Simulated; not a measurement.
# Al2OK2Pb2, r2SCAN with spin-orbit coupling: a self-consistent calculation at fixed positions

Program: an electronic-structure code (development build), plane waves with its own PAW datasets. The cell is a known structure type with other elements put in, at an estimated volume. It was generated, and needn't be a real material.

## Input

Lengths are in Å, energies in eV and positions fractional. Keys for the starting density, mixing and convergence are left out.

```yaml
crystal:
  lattice:
    - [2.77189, 4.801051, 0.0]
    - [-2.77189, 4.801051, 0.0]
    - [0.0, 0.0, 7.473763]
  atoms:
    - { symbol: Al, position: [0.0, 0.0, 0.28] }
    - { symbol: Al, position: [0.0, 0.0, 0.72] }
    - { symbol: O, position: [0.0, 0.0, 0.5] }
    - { symbol: K, position: [0.3333, 0.3334, 0.5] }
    - { symbol: K, position: [0.6667, 0.6666, 0.5] }
    - { symbol: Pb, position: [0.3333, 0.3334, 0.0] }
    - { symbol: Pb, position: [0.6667, 0.6666, 0.0] }
kpoints:
  mp_grid: { grid: [4, 4, 3], shift: [0.0, 0.0, 0.0] }
magnetization:
  noncollinear: true
  spin_orbit: true
scf:
  occupations: { method: fermi_dirac, width: 0.1421 }
hamiltonian:
  pseudopotentials: { kind: paw_fr }
  xc: r2scan
total_charge: 2
basis:
  ecutwfc: 500
```

## Result

- Free energy: -28520.2403 eV per cell, -4074.3200 eV per atom (its zero depends on the PAW datasets)
- Energy extrapolated to zero smearing: -28520.1408 eV per cell
- Valence electrons: 56
- k-points at the start of the run: 14
- Spin: spinor wavefunctions, with every site's spin moment under 0.01 μB

Electrons near each atom are the smooth valence density's integral over a sphere (radii in Å: Al 1.40, O 0.95, K 1.40, Pb 1.40). The spheres may overlap, only waves up to 11 Å⁻¹ are summed, and the values aren't ionic charges.

| Atom | Electrons |
|---|---|
| Al 1 | 2.62 |
| Al 2 | 2.62 |
| O 3 | 5.88 |
| K 4 | 7.80 |
| K 5 | 7.80 |
| Pb 6 | 11.86 |
| Pb 7 | 11.86 |

Long-wave Fourier components of the smooth valence density, as its integral over the cell times exp(-iG·r), in electrons:

| h k l | d, Å | Re | Im |
|---|---|---|---|
| 0 0 1 | 7.474 | 2.63 | 0.00 |
| 0 1 0 | 4.801 | -9.01 | 0.00 |
| 1 0 0 | 4.801 | -8.99 | 0.00 |
| 1 1 0 | 4.801 | -8.99 | 0.00 |
| 0 1 1 | 4.039 | -8.97 | 0.00 |
| 0 1 -1 | 4.039 | -8.97 | 0.00 |
| 1 0 1 | 4.039 | -8.97 | 0.00 |
| 1 0 -1 | 4.039 | -8.97 | 0.00 |
| 1 1 1 | 4.039 | -8.97 | 0.00 |
| 1 1 -1 | 4.039 | -8.97 | 0.00 |
| 0 0 2 | 3.737 | 33.3 | 0.00 |
| 0 1 2 | 2.949 | -8.45 | 0.00 |
| 0 1 -2 | 2.949 | -8.45 | 0.00 |
| 1 0 2 | 2.949 | -8.43 | 0.00 |

This state isn't known to be the ground state.
